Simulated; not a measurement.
# CrKP2S7, r2SCAN: a self-consistent calculation at fixed positions

Program: an electronic-structure code (development build), plane waves with its own PAW datasets. The cell is strained, with displaced atoms. It was generated, and needn't be a real material.

## Input

Lengths are in Å, energies in eV and positions fractional. Keys for the starting density, mixing and convergence are left out.

```yaml
crystal:
  lattice:
    - [4.20314, 4.7916, 0.037151]
    - [4.234588, -4.819537, -0.019218]
    - [0.854385, -0.039594, -6.228463]
  atoms:
    - { symbol: Cr, position: [0.493285, 0.454636, 0.015337] }
    - { symbol: K, position: [0.091728, 0.898734, 0.499568] }
    - { symbol: P, position: [0.038839, 0.343388, 0.90345] }
    - { symbol: P, position: [0.648646, 0.993039, 0.046088] }
    - { symbol: S, position: [0.773029, 0.465309, 0.77255] }
    - { symbol: S, position: [0.560318, 0.183997, 0.22741] }
    - { symbol: S, position: [0.474826, 0.871758, 0.804057] }
    - { symbol: S, position: [0.168579, 0.495003, 0.143325] }
    - { symbol: S, position: [0.337684, 0.402929, 0.708961] }
    - { symbol: S, position: [0.652082, 0.704583, 0.256329] }
    - { symbol: S, position: [0.999077, 0.999457, 0.997428] }
kpoints:
  mp_grid: { grid: [3, 3, 3], shift: [0.5, 0.5, 0.5] }
magnetization:
  spin_polarized: false
scf:
  occupations: { method: fermi_dirac }
  lower_state_search: "off"
hamiltonian:
  pseudopotentials: { kind: paw }
  xc: r2scan
basis:
  ecutwfc: 500
```

## Result

- Free energy: -12787.8673 eV per cell, -1162.5334 eV per atom (its zero depends on the PAW datasets)
- Energy extrapolated to zero smearing: -12787.7306 eV per cell
- Valence electrons: 75
- k-points at the start of the run: 14
- Spin: not polarised

Electrons near each atom are the smooth valence density's integral over a sphere (radii in Å: Cr 1.40, K 1.40, P 1.39, S 1.32). The spheres may overlap, only waves up to 11 Å⁻¹ are summed, and the values aren't ionic charges.

| Atom | Electrons |
|---|---|
| Cr 1 | 13.83 |
| K 2 | 7.80 |
| P 3 | 5.17 |
| P 4 | 5.49 |
| S 5 | 5.44 |
| S 6 | 5.77 |
| S 7 | 5.31 |
| S 8 | 5.54 |
| S 9 | 5.42 |
| S 10 | 5.34 |
| S 11 | 5.36 |

Long-wave Fourier components of the smooth valence density, as the integral over the cell of the density times exp(-iG·r), in electrons:

| h k l | d, Å | Re | Im |
|---|---|---|---|
| 0 1 0 | 6.324 | -9.22 | -2.22 |
| 1 0 0 | 6.293 | -11.7 | -0.97 |
| 0 0 1 | 6.230 | 21.3 | 0.58 |
| 1 -1 0 | 4.805 | 13.1 | -1.00 |
| 0 1 1 | 4.701 | -10.0 | -11.0 |
| 1 0 1 | 4.649 | -8.91 | 6.51 |
| 1 0 -1 | 4.235 | -14.7 | 1.33 |
| 0 1 -1 | 4.215 | -13.1 | -5.74 |
| 1 1 0 | 4.181 | 9.90 | 5.25 |
| 1 -1 -1 | 3.827 | 6.15 | 9.80 |
| 1 -1 1 | 3.783 | 6.43 | 6.86 |
| 1 1 1 | 3.709 | 10.6 | 4.02 |
| 1 1 -1 | 3.275 | -3.17 | 3.07 |
| 0 2 0 | 3.162 | 15.5 | 15.4 |

This state isn't known to be the ground state. Spin polarisation was switched off, and a magnetic state may lie much lower.
